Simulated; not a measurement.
# N2Nb2Cr2, BLYP: a self-consistent calculation at fixed positions

Program: an electronic-structure code (development build), plane waves with its own PAW datasets. The cell is strained, with displaced atoms. It was generated, and needn't be a real material.

## Input

Lengths are in Å, energies in eV and positions fractional. Keys for the starting density, mixing and convergence are left out.

```yaml
crystal:
  lattice:
    - [3.03646, 0.019174, -0.01845]
    - [0.019174, 3.02724, 0.007689]
    - [-0.0449, 0.018711, 7.443217]
  atoms:
    - { symbol: "N", position: [0.028801, 0.546953, 0.358124] }
    - { symbol: "N", position: [0.512931, 0.021957, 0.671144] }
    - { symbol: Nb, position: [0.022719, 0.515301, 0.648003] }
    - { symbol: Nb, position: [0.513987, 0.992411, 0.316046] }
    - { symbol: Cr, position: [0.07415, 0.48768, 0.076825] }
    - { symbol: Cr, position: [0.507109, 0.980382, 0.940816] }
kpoints:
  mp_grid: { grid: [6, 6, 3], shift: [0.5, 0.5, 0.0] }
magnetization:
  spin_polarized: false
scf:
  occupations: { method: fermi_dirac, width: 0.1099 }
  lower_state_search: "off"
hamiltonian:
  pseudopotentials: { kind: paw }
  xc: blyp
basis:
  ecutwfc: 420
```

## Result

- Free energy: -16673.4448 eV per cell, -2778.9075 eV per atom (its zero depends on the PAW datasets)
- Energy extrapolated to zero smearing: -16673.3764 eV per cell
- Valence electrons: 64
- k-points at the start of the run: 54
- Spin: not polarised

Electrons near each atom are the smooth valence density's integral over a sphere (radii in Å: N 1.02, Nb 1.40, Cr 1.40). The spheres may overlap, only waves up to 11 Å⁻¹ are summed, and the values aren't ionic charges.

| Atom | Electrons |
|---|---|
| N 1 | 5.18 |
| N 2 | 5.11 |
| Nb 3 | 11.72 |
| Nb 4 | 11.82 |
| Cr 5 | 14.10 |
| Cr 6 | 14.04 |

Long-wave Fourier components of the smooth valence density, as the integral over the cell of the density times exp(-iG·r), in electrons:

| h k l | d, Å | Re | Im |
|---|---|---|---|
| 0 0 1 | 7.443 | 7.01 | -2.15 |
| 0 0 2 | 3.721 | 3.03 | -2.92 |
| 1 0 0 | 3.036 | -1.14 | -4.64 |
| 0 1 0 | 3.027 | 0.13 | 1.98 |
| 1 0 -1 | 2.823 | -1.46 | -1.21 |
| 0 1 1 | 2.809 | 2.23 | 1.35 |
| 1 0 1 | 2.799 | -4.42 | -4.23 |
| 0 1 -1 | 2.799 | 1.78 | -2.28 |
| 0 0 3 | 2.481 | 20.2 | 1.26 |
| 1 0 -2 | 2.367 | 4.59 | 12.6 |
| 0 1 2 | 2.354 | -3.59 | 15.2 |
| 0 1 -2 | 2.342 | 0.38 | -14.9 |
| 1 0 2 | 2.339 | -2.35 | -16.1 |
| 1 1 0 | 2.157 | -26.6 | 4.95 |

This state isn't known to be the ground state. Spin polarisation was switched off, and a magnetic state may lie much lower.
